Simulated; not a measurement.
# Ni2InLu, r2SCAN: a self-consistent calculation at fixed positions

Program: an electronic-structure code (development build), plane waves with its own PAW datasets. The cell is a known structure type with other elements put in, then strained and with its atoms displaced. It was generated, and needn't be a real material.

## Input

Lengths are in Å, energies in eV and positions fractional. Keys for the starting density, mixing and convergence are left out.

```yaml
crystal:
  lattice:
    - [-0.000377, 3.253807, 3.24946]
    - [3.251286, 0.000589, 3.248493]
    - [3.252341, 3.253896, -0.000466]
  atoms:
    - { symbol: Ni, position: [0.27969, 0.249935, 0.264994] }
    - { symbol: Ni, position: [0.764895, 0.776878, 0.776225] }
    - { symbol: In, position: [0.986196, 0.998021, 0.029232] }
    - { symbol: Lu, position: [0.480881, 0.502379, 0.522185] }
kpoints:
  mp_grid: { grid: [5, 5, 5], shift: [0.0, 0.0, 0.0] }
magnetization:
  spin_polarized: false
scf:
  occupations: { method: fermi_dirac }
  lower_state_search: "off"
hamiltonian:
  pseudopotentials: { kind: paw }
  xc: r2scan
basis:
  ecutwfc: 500
```

## Result

- Free energy: -32047.5105 eV per cell, -8011.8776 eV per atom (its zero depends on the PAW datasets)
- Energy extrapolated to zero smearing: -32047.4628 eV per cell
- Valence electrons: 74
- k-points at the start of the run: 63
- Spin: not polarised

Electrons near each atom are the smooth valence density's integral over a sphere (radii in Å: Ni 1.38, In 1.40, Lu 1.40). The spheres may overlap, only waves up to 11 Å⁻¹ are summed, and the values aren't ionic charges.

| Atom | Electrons |
|---|---|
| Ni 1 | 17.52 |
| Ni 2 | 17.53 |
| In 3 | 11.62 |
| Lu 4 | 22.96 |

Long-wave Fourier components of the smooth valence density, as its integral over the cell times exp(-iG·r), in electrons:

| h k l | d, Å | Re | Im |
|---|---|---|---|
| 0 0 1 | 3.755 | -9.18 | 0.90 |
| 1 0 0 | 3.755 | -11.5 | -1.34 |
| 1 1 1 | 3.755 | -12.4 | 0.65 |
| 0 1 0 | 3.754 | -7.73 | 0.18 |
| 1 0 1 | 3.254 | -1.29 | 6.45 |
| 0 1 1 | 3.252 | -1.77 | 1.84 |
| 1 1 0 | 3.249 | -1.68 | 9.04 |
| 1 1 2 | 2.300 | 40.1 | -14.8 |
| 1 -1 0 | 2.300 | 42.9 | 1.04 |
| 2 1 1 | 2.299 | 40.4 | -9.85 |
| 1 0 -1 | 2.299 | 42.5 | 4.92 |
| 0 1 -1 | 2.299 | 43.0 | 3.93 |
| 1 2 1 | 2.298 | 40.7 | -10.9 |
| 2 1 2 | 1.962 | -6.74 | -0.90 |

This state isn't known to be the ground state.
